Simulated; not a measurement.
# PtCl6Zn, HSE06: a self-consistent calculation at fixed positions

Program: an electronic-structure code (development build), plane waves with its own PAW datasets. The cell is a known structure type with other elements put in, at an estimated volume. It was generated, and needn't be a real material.

## Input

Lengths are in Å, energies in eV and positions fractional. Keys for the starting density, mixing and convergence are left out.

```yaml
crystal:
  lattice:
    - [3.098032, 5.36594, 0.0]
    - [-3.098032, 5.36594, 0.0]
    - [0.0, -3.577294, 5.73157]
  atoms:
    - { symbol: Pt, position: [0.0, 0.0, 0.0] }
    - { symbol: Cl, position: [0.234, 0.644, 0.745] }
    - { symbol: Cl, position: [0.867, 0.234, 0.745] }
    - { symbol: Cl, position: [0.644, 0.867, 0.745] }
    - { symbol: Cl, position: [0.766, 0.356, 0.255] }
    - { symbol: Cl, position: [0.133, 0.766, 0.255] }
    - { symbol: Cl, position: [0.356, 0.133, 0.255] }
    - { symbol: Zn, position: [0.5, 0.5, 0.5] }
kpoints:
  mp_grid: { grid: [2, 2, 2], shift: [0, 0, 0] }
magnetization:
  spin_polarized: false
scf:
  occupations: { method: fermi_dirac }
hamiltonian:
  pseudopotentials: { kind: paw }
  xc: hse06
basis:
  ecutwfc: 420
```

## Result

The hybrid ran on the mesh above. Its free energy and density were then corrected to a 4×4×3 mesh, by adding the change that a PBE run showed between the two meshes.

- Free energy: -22329.4575 eV per cell, -2791.1822 eV per atom (its zero depends on the PAW datasets)
- Valence electrons: 72
- k-points at the start of the run: 4
- Spin: not polarised

Electrons near each atom are the smooth valence density's integral over a sphere (radii in Å: Pt 1.40, Cl 1.28, Zn 1.40). The spheres may overlap, only waves up to 11 Å⁻¹ are summed, and the values aren't ionic charges.

| Atom | Electrons |
|---|---|
| Pt 1 | 16.99 |
| Cl 2 | 6.25 |
| Cl 3 | 6.25 |
| Cl 4 | 6.25 |
| Cl 5 | 6.25 |
| Cl 6 | 6.25 |
| Cl 7 | 6.25 |
| Zn 8 | 11.09 |

Long-wave Fourier components of the smooth valence density, as its integral over the cell times exp(-iG·r), in electrons:

| h k l | d, Å | Re | Im |
|---|---|---|---|
| 0 0 1 | 5.732 | 3.70 | 0.00 |
| 1 1 -1 | 5.122 | 6.15 | 0.00 |
| 0 1 0 | 5.122 | 6.15 | 0.00 |
| 1 0 0 | 5.122 | 6.15 | 0.00 |
| 1 1 0 | 4.552 | 29.1 | 0.00 |
| 0 1 -1 | 4.552 | 29.1 | 0.00 |
| 1 0 -1 | 4.552 | 29.1 | 0.00 |
| 1 1 -2 | 3.355 | 16.0 | 0.00 |
| 0 1 1 | 3.355 | 16.0 | 0.00 |
| 1 0 1 | 3.355 | 16.0 | 0.00 |
| 1 2 -1 | 3.098 | 9.70 | 0.00 |
| 2 1 -1 | 3.098 | 9.70 | 0.00 |
| 1 -1 0 | 3.098 | 9.70 | 0.00 |
| 0 1 -2 | 2.895 | 0.93 | 0.00 |

This state isn't known to be the ground state.
